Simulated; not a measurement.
# NiSc, PBE: a self-consistent calculation at fixed positions

Program: an electronic-structure code (development build), plane waves with its own PAW datasets. The cell is a known structure type with other elements put in, at an estimated volume. It was generated, and needn't be a real material.

## Input

Lengths are in Å, energies in eV and positions fractional. Keys for the starting density, mixing and convergence are left out.

```yaml
crystal:
  lattice:
    - [3.143559, 0.0, 0.0]
    - [0.0, 3.143559, 0.0]
    - [0.0, 0.0, 3.143559]
  atoms:
    - { symbol: Ni, position: [0.0, 0.0, 0.0] }
    - { symbol: Sc, position: [0.5, 0.5, 0.5] }
kpoints:
  mp_grid: { grid: [6, 6, 6], shift: [0.0, 0.0, 0.0] }
magnetization:
  spin_polarized: false
scf:
  occupations: { method: fermi_dirac }
  lower_state_search: "off"
hamiltonian:
  pseudopotentials: { kind: paw }
  xc: pbe
basis:
  ecutwfc: 420
```

## Result

- Free energy: -7976.6007 eV per cell, -3988.3003 eV per atom (its zero depends on the PAW datasets)
- Energy extrapolated to zero smearing: -7976.5858 eV per cell
- Valence electrons: 29
- k-points at the start of the run: 20
- Spin: not polarised

Electrons near each atom are the smooth valence density's integral over a sphere (radii in Å: Ni 1.38, Sc 1.40). The spheres may overlap, only waves up to 11 Å⁻¹ are summed, and the values aren't ionic charges.

| Atom | Electrons |
|---|---|
| Ni 1 | 17.75 |
| Sc 2 | 9.70 |

Long-wave Fourier components of the smooth valence density, as its integral over the cell times exp(-iG·r), in electrons:

| h k l | d, Å | Re | Im |
|---|---|---|---|
| 0 0 1 | 3.144 | 7.38 | 0.00 |
| 0 1 0 | 3.144 | 7.38 | 0.00 |
| 1 0 0 | 3.144 | 7.38 | 0.00 |
| 0 1 1 | 2.223 | 16.0 | 0.00 |
| 0 1 -1 | 2.223 | 16.0 | 0.00 |
| 1 0 1 | 2.223 | 16.0 | 0.00 |
| 1 0 -1 | 2.223 | 16.0 | 0.00 |
| 1 1 0 | 2.223 | 16.0 | 0.00 |
| 1 -1 0 | 2.223 | 16.0 | 0.00 |
| 1 1 1 | 1.815 | 5.98 | 0.00 |
| 1 1 -1 | 1.815 | 5.98 | 0.00 |
| 1 -1 1 | 1.815 | 5.98 | 0.00 |
| 1 -1 -1 | 1.815 | 5.98 | 0.00 |
| 0 0 2 | 1.572 | 10.9 | 0.00 |

This state isn't known to be the ground state.
